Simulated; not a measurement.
# O10SHgIH3, a composed functional: a self-consistent calculation at fixed positions

Program: an electronic-structure code (development build), plane waves with its own PAW datasets. The cell is a stack of two films. It was generated, and needn't be a real material.

## Input

Lengths are in Å, energies in eV and positions fractional. Keys for the starting density, mixing and convergence are left out.

```yaml
crystal:
  lattice:
    - [5.237447, 0.038588, 0.029608]
    - [2.313483, -4.426427, -0.003452]
    - [0.058328, 0.039264, 10.257352]
  atoms:
    - { symbol: O, position: [0.43921, 0.917702, 0.120382] }
    - { symbol: O, position: [0.450435, 0.419075, 0.116206] }
    - { symbol: O, position: [0.612108, 0.087372, 0.3197] }
    - { symbol: O, position: [0.96031, 0.919649, 0.118991] }
    - { symbol: S, position: [0.274315, 0.759453, 0.070824] }
    - { symbol: Hg, position: [0.600079, 0.856283, 0.545595] }
    - { symbol: I, position: [0.320744, 0.408074, 0.797117] }
    - { symbol: O, position: [0.32711, 0.684041, 0.924246] }
    - { symbol: O, position: [0.6189, 0.42777, 0.711624] }
    - { symbol: O, position: [0.998049, 0.406241, 0.891712] }
    - { symbol: H, position: [0.021458, 0.592419, 0.909889] }
    - { symbol: O, position: [0.274703, 0.144612, 0.670647] }
    - { symbol: O, position: [0.042237, 0.749314, 0.685274] }
    - { symbol: H, position: [0.054087, 0.835252, 0.776785] }
    - { symbol: O, position: [0.552332, 0.078025, 0.910114] }
    - { symbol: H, position: [0.107327, 0.04687, 0.487632] }
kpoints:
  mp_grid: { grid: [4, 4, 2], shift: [0.0, 0.0, 0.0] }
magnetization:
  spin_polarized: false
scf:
  occupations: { method: fermi_dirac }
  lower_state_search: "off"
hamiltonian:
  pseudopotentials: { kind: paw }
  xc:
    exchange: { pbe: { weight: 1.0, kappa: 1.089, mu: 0.253 } }
    correlation: { pbe: { weight: 1.0, beta: 0.0415 } }
basis:
  ecutwfc: 420
```

## Result

- Free energy: -28119.4277 eV per cell, -1757.4642 eV per atom (its zero depends on the PAW datasets)
- Energy extrapolated to zero smearing: -28119.2097 eV per cell
- Valence electrons: 106
- k-points at the start of the run: 20
- Spin: not polarised

Electrons near each atom are the smooth valence density's integral over a sphere (radii in Å: O 0.95, S 1.32, Hg 1.40, I 1.40, H 0.66). The spheres may overlap, only waves up to 11 Å⁻¹ are summed, and the values aren't ionic charges.

| Atom | Electrons |
|---|---|
| O 1 | 5.73 |
| O 2 | 5.61 |
| O 3 | 5.12 |
| O 4 | 5.69 |
| S 5 | 8.92 |
| Hg 6 | 18.35 |
| I 7 | 16.37 |
| O 8 | 6.01 |
| O 9 | 5.66 |
| O 10 | 5.78 |
| H 11 | 1.04 |
| O 12 | 5.65 |
| O 13 | 5.73 |
| H 14 | 0.92 |
| O 15 | 5.50 |
| H 16 | 0.40 |

Long-wave Fourier components of the smooth valence density, as its integral over the cell times exp(-iG·r), in electrons:

| h k l | d, Å | Re | Im |
|---|---|---|---|
| 0 0 1 | 10.257 | 9.99 | 28.0 |
| 0 0 2 | 5.128 | -1.53 | -12.3 |
| 1 0 0 | 4.659 | -27.8 | -11.5 |
| 0 1 0 | 4.443 | 5.51 | 7.78 |
| 1 1 0 | 4.360 | -11.2 | 17.2 |
| 1 0 1 | 4.264 | 17.1 | -19.2 |
| 1 0 -1 | 4.221 | -6.35 | -16.9 |
| 0 1 -1 | 4.088 | -18.2 | 10.6 |
| 0 1 1 | 4.066 | -8.18 | -23.4 |
| 1 1 1 | 4.021 | 12.3 | 0.04 |
| 1 1 -1 | 4.005 | 23.5 | 16.4 |
| 1 0 2 | 3.472 | -3.56 | 13.4 |
| 1 0 -2 | 3.425 | -7.67 | 5.90 |
| 0 0 3 | 3.419 | -11.4 | -1.17 |

This state isn't known to be the ground state.
